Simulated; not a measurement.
# Ga2Ru2, a composed functional: a self-consistent calculation at fixed positions

Program: an electronic-structure code (development build), plane waves with its own PAW datasets. The cell is strained, with displaced atoms. It was generated, and needn't be a real material.

## Input

Lengths are in Å, energies in eV and positions fractional. Keys for the starting density, mixing and convergence are left out.

```yaml
crystal:
  lattice:
    - [3.2125, -0.179443, -3.066341]
    - [-0.031916, 2.926834, 0.147528]
    - [3.013894, 0.115612, 2.867736]
  atoms:
    - { symbol: Ga, position: [0.901555, 0.017857, 0.028759] }
    - { symbol: Ga, position: [0.459929, 0.093964, 0.501117] }
    - { symbol: Ru, position: [0.984542, 0.529539, 0.550778] }
    - { symbol: Ru, position: [0.469475, 0.483885, 0.99496] }
kpoints:
  mp_grid: { grid: [4, 6, 4], shift: [0.0, 0.0, 0.5] }
magnetization:
  spin_polarized: false
scf:
  occupations: { method: cold, width: 0.029 }
  lower_state_search: "off"
hamiltonian:
  pseudopotentials: { kind: paw }
  xc:
    exchange: { pbe: { weight: 1.0, kappa: 0.747, mu: 0.2518 } }
    correlation: lyp
basis:
  ecutwfc: 420
```

## Result

- Free energy: -19386.7827 eV per cell, -4846.6957 eV per atom (its zero depends on the PAW datasets)
- Energy extrapolated to zero smearing: -19386.7826 eV per cell
- Valence electrons: 58
- k-points at the start of the run: 48
- Spin: not polarised

Electrons near each atom are the smooth valence density's integral over a sphere (radii in Å: Ga 1.40, Ru 1.40). The spheres may overlap, only waves up to 11 Å⁻¹ are summed, and the values aren't ionic charges.

| Atom | Electrons |
|---|---|
| Ga 1 | 12.70 |
| Ga 2 | 12.71 |
| Ru 3 | 15.45 |
| Ru 4 | 15.51 |

Long-wave Fourier components of the smooth valence density, as the integral over the cell of the density times exp(-iG·r), in electrons:

| h k l | d, Å | Re | Im |
|---|---|---|---|
| 1 0 0 | 4.423 | -1.49 | 2.39 |
| 0 0 1 | 4.150 | 0.45 | 2.41 |
| 1 0 1 | 3.108 | -2.22 | 6.23 |
| 1 0 -1 | 2.951 | -3.21 | 3.41 |
| 0 1 0 | 2.916 | -2.34 | -5.26 |
| 1 -1 0 | 2.536 | 0.96 | -2.24 |
| 0 1 1 | 2.454 | 0.15 | -2.60 |
| 1 1 0 | 2.344 | -0.81 | 9.18 |
| 0 1 -1 | 2.322 | 1.21 | 5.29 |
| 2 0 0 | 2.212 | 22.0 | 14.5 |
| 1 -1 -1 | 2.185 | 21.6 | 15.6 |
| 1 -1 1 | 2.144 | 24.0 | 9.80 |
| 1 1 1 | 2.109 | 25.4 | -0.62 |
| 0 0 2 | 2.075 | 24.8 | -5.89 |

This state isn't known to be the ground state.
